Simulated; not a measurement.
# La2PdO4, a composed functional: a self-consistent calculation at fixed positions

Program: an electronic-structure code (development build), plane waves with its own PAW datasets. The cell matches entry 1000483 of the Crystallography Open Database, at 1.004 times its volume per atom.

## Input

Lengths are in Å, energies in eV and positions fractional. Keys for the starting density, mixing and convergence are left out.

```yaml
crystal:
  lattice:
    - [0.0, 4.06098, 0.0]
    - [4.06098, 0.0, 0.0]
    - [2.03049, 2.03049, -6.319306]
  atoms:
    - { symbol: La, position: [0.351, 0.351, 0.298] }
    - { symbol: La, position: [0.649, 0.649, 0.702] }
    - { symbol: Pd, position: [0.0, 0.0, 0.0] }
    - { symbol: O, position: [0.5, 0.0, 0.0] }
    - { symbol: O, position: [0.0, 0.5, 0.0] }
    - { symbol: O, position: [0.75, 0.25, 0.5] }
    - { symbol: O, position: [0.25, 0.75, 0.5] }
kpoints:
  mp_grid: { grid: [3, 3, 2], shift: [0, 0, 0] }
magnetization:
  spin_polarized: false
scf:
  occupations: { method: fermi_dirac }
hamiltonian:
  pseudopotentials: { kind: paw }
  xc:
    exchange: pbe
    correlation: pbe
    exx: { coeff: 0.249, omega: 0.323 }
basis:
  ecutwfc: 420
```

## Result

The hybrid ran on the mesh above. Its free energy and density were then corrected to a 5×5×3 mesh, by adding the change that a PBE run showed between the two meshes.

- Free energy: -21761.3983 eV per cell, -3108.7712 eV per atom (its zero depends on the PAW datasets)
- Valence electrons: 64
- k-points at the start of the run: 8
- Spin: not polarised

Electrons near each atom are the smooth valence density's integral over a sphere (radii in Å: La 1.40, Pd 1.40, O 0.95). The spheres may overlap, only waves up to 11 Å⁻¹ are summed, and the values aren't ionic charges.

| Atom | Electrons |
|---|---|
| La 1 | 8.20 |
| La 2 | 8.20 |
| Pd 3 | 17.53 |
| O 4 | 5.70 |
| O 5 | 5.70 |
| O 6 | 5.74 |
| O 7 | 5.74 |

Long-wave Fourier components of the smooth valence density, as its integral over the cell times exp(-iG·r), in electrons:

| h k l | d, Å | Re | Im |
|---|---|---|---|
| 0 0 1 | 6.319 | 10.9 | 0.00 |
| 0 1 0 | 3.866 | 6.74 | 0.00 |
| 0 1 1 | 3.866 | 6.74 | 0.00 |
| 1 0 0 | 3.866 | 6.74 | 0.00 |
| 1 0 1 | 3.866 | 6.74 | 0.00 |
| 0 0 2 | 3.160 | 23.5 | 0.00 |
| 0 1 2 | 2.924 | 18.6 | 0.00 |
| 0 1 -1 | 2.924 | 18.6 | 0.00 |
| 1 0 2 | 2.924 | 18.6 | 0.00 |
| 1 0 -1 | 2.924 | 18.6 | 0.00 |
| 1 1 1 | 2.872 | 0.92 | 0.00 |
| 1 -1 0 | 2.872 | 0.92 | 0.00 |
| 1 1 0 | 2.614 | 8.62 | 0.00 |
| 1 1 2 | 2.614 | 8.63 | 0.00 |

This state isn't known to be the ground state.
